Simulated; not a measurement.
# Ag3Fe3Te6, PBE: a self-consistent calculation at fixed positions

Program: an electronic-structure code (development build), plane waves with its own PAW datasets. The cell is a crystal's, with a point defect. It was generated, and needn't be a real material.

## Input

Lengths are in Å, energies in eV and positions fractional. Keys for the starting density, mixing and convergence are left out.

```yaml
crystal:
  lattice:
    - [3.684144, 6.422823, -0.057522]
    - [-3.807391, 6.493979, -0.090777]
    - [0.024898, -0.064103, 5.585603]
  atoms:
    - { symbol: Ag, position: [0.036916, 0.96013, 0.001741] }
    - { symbol: Fe, position: [0.505887, 0.53568, 0.51526] }
    - { symbol: Fe, position: [0.010045, 0.510607, 0.52388] }
    - { symbol: Te, position: [0.541032, 0.97574, 0.541117] }
    - { symbol: Te, position: [0.191509, 0.637255, 0.776157] }
    - { symbol: Te, position: [0.173153, 0.143309, 0.744969] }
    - { symbol: Fe, position: [0.680071, 0.166858, 0.795385] }
    - { symbol: Te, position: [0.827422, 0.368052, 0.248886] }
    - { symbol: Te, position: [0.342824, 0.849074, 0.190503] }
    - { symbol: Te, position: [0.830554, 0.787128, 0.279235] }
    - { symbol: Ag, position: [0.350097, 0.29452, 0.236795] }
    - { symbol: Ag, position: [0.706053, 0.58471, 0.771911] }
kpoints:
  mp_grid: { grid: [3, 3, 3], shift: [0.5, 0.5, 0.0] }
magnetization:
  spin_polarized: false
scf:
  occupations: { method: fermi_dirac }
  lower_state_search: "off"
hamiltonian:
  pseudopotentials: { kind: paw }
  xc: pbe
basis:
  ecutwfc: 420
```

## Result

- Free energy: -78079.8258 eV per cell, -6506.6521 eV per atom (its zero depends on the PAW datasets)
- Energy extrapolated to zero smearing: -78079.5079 eV per cell
- Valence electrons: 201
- k-points at the start of the run: 14
- Spin: not polarised

Electrons near each atom are the smooth valence density's integral over a sphere (radii in Å: Ag 1.40, Fe 1.40, Te 1.40). The spheres may overlap, only waves up to 11 Å⁻¹ are summed, and the values aren't ionic charges.

| Atom | Electrons |
|---|---|
| Ag 1 | 18.71 |
| Fe 2 | 15.79 |
| Fe 3 | 16.08 |
| Te 4 | 14.46 |
| Te 5 | 14.26 |
| Te 6 | 14.21 |
| Fe 7 | 15.21 |
| Te 8 | 14.09 |
| Te 9 | 14.38 |
| Te 10 | 14.41 |
| Ag 11 | 17.95 |
| Ag 12 | 18.23 |

Long-wave Fourier components of the smooth valence density, as the integral over the cell of the density times exp(-iG·r), in electrons:

| h k l | d, Å | Re | Im |
|---|---|---|---|
| 0 1 0 | 6.533 | -9.47 | 4.37 |
| 1 1 0 | 6.456 | -3.23 | -8.36 |
| 1 0 0 | 6.427 | -0.74 | 2.64 |
| 0 0 1 | 5.584 | -12.8 | 7.98 |
| 0 1 -1 | 4.285 | 29.9 | 2.16 |
| 1 1 -1 | 4.272 | 29.3 | -11.1 |
| 1 0 -1 | 4.224 | 26.3 | -10.3 |
| 1 0 1 | 4.207 | 13.8 | -6.98 |
| 0 1 1 | 4.205 | 29.7 | -6.25 |
| 1 1 1 | 4.177 | 34.4 | 9.56 |
| 1 2 0 | 3.763 | 10.3 | 11.4 |
| 1 -1 0 | 3.745 | 3.09 | -18.3 |
| 2 1 0 | 3.702 | 5.39 | -2.63 |
| 0 2 0 | 3.266 | 16.3 | -7.99 |

This state isn't known to be the ground state. Spin polarisation was switched off, and a magnetic state may lie much lower.
